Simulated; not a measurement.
# Ca6Te6, r2SCAN: a self-consistent calculation at fixed positions

Program: an electronic-structure code (development build), plane waves with its own PAW datasets. The cell is a slab in vacuum. It was generated, and needn't be a real material.

## Input

Lengths are in Å, energies in eV and positions fractional. Keys for the starting density, mixing and convergence are left out.

```yaml
crystal:
  lattice:
    - [4.574601, 0.0, 0.0]
    - [2.249129, -3.906852, 0.0]
    - [0.0, 0.0, 37.35606409]
  atoms:
    - { symbol: Ca, position: [0.093566, 0.063255, 0.22754003] }
    - { symbol: Ca, position: [0.438485, 0.396638, 0.3295179] }
    - { symbol: Ca, position: [0.778935, 0.708322, 0.42684741] }
    - { symbol: Ca, position: [0.137369, 0.012305, 0.52608023] }
    - { symbol: Ca, position: [0.477869, 0.310078, 0.62643924] }
    - { symbol: Ca, position: [0.822248, 0.614647, 0.72295932] }
    - { symbol: Te, position: [0.754937, 0.736513, 0.2763865] }
    - { symbol: Te, position: [0.112206, 0.046275, 0.37803863] }
    - { symbol: Te, position: [0.45142, 0.36203, 0.47672226] }
    - { symbol: Te, position: [0.79389, 0.657009, 0.57533679] }
    - { symbol: Te, position: [0.147272, 0.959607, 0.67427528] }
    - { symbol: Te, position: [0.497195, 0.269592, 0.77245997] }
kpoints:
  mp_grid: { grid: [5, 5, 1], shift: [0.5, 0.5, 0.0] }
magnetization:
  spin_polarized: false
scf:
  occupations: { method: fermi_dirac }
  lower_state_search: "off"
hamiltonian:
  pseudopotentials: { kind: paw }
  xc: r2scan
efield:
  axis: 3
  dipole_correction: true
basis:
  ecutwfc: 500
```

## Result

- Free energy: -52917.9882 eV per cell, -4409.8323 eV per atom (its zero depends on the PAW datasets)
- Energy extrapolated to zero smearing: -52917.8985 eV per cell
- Valence electrons: 156
- k-points at the start of the run: 13
- Spin: not polarised

Electrons near each atom are the smooth valence density's integral over a sphere (radii in Å: Ca 1.40, Te 1.40). The spheres may overlap, only waves up to 11 Å⁻¹ are summed, and the values aren't ionic charges.

| Atom | Electrons |
|---|---|
| Ca 1 | 8.27 |
| Ca 2 | 8.33 |
| Ca 3 | 8.34 |
| Ca 4 | 8.34 |
| Ca 5 | 8.34 |
| Ca 6 | 8.35 |
| Te 7 | 14.23 |
| Te 8 | 14.26 |
| Te 9 | 14.25 |
| Te 10 | 14.25 |
| Te 11 | 14.26 |
| Te 12 | 14.01 |

Long-wave Fourier components of the smooth valence density, as its integral over the cell times exp(-iG·r), in electrons:

| h k l | d, Å | Re | Im |
|---|---|---|---|
| 0 0 1 | 37.356 | -79.8 | 3.68 |
| 0 0 2 | 18.678 | -23.1 | 1.30 |
| 0 0 3 | 12.452 | 17.2 | -2.81 |
| 0 0 4 | 9.339 | 19.1 | -2.07 |
| 0 0 5 | 7.471 | -1.06 | -0.06 |
| 0 0 6 | 6.226 | -13.7 | 3.38 |
| 0 0 7 | 5.337 | -6.34 | 4.69 |
| 0 0 8 | 4.670 | 8.66 | -6.06 |
| 0 0 9 | 4.151 | 7.71 | -13.9 |
| 1 0 0 | 3.965 | -2.09 | 2.69 |
| 1 0 1 | 3.942 | 1.09 | -9.58 |
| 1 0 -1 | 3.942 | -2.25 | 11.0 |
| 1 1 0 | 3.931 | -1.79 | -0.73 |
| 1 1 1 | 3.909 | -11.3 | 5.36 |

This state isn't known to be the ground state.
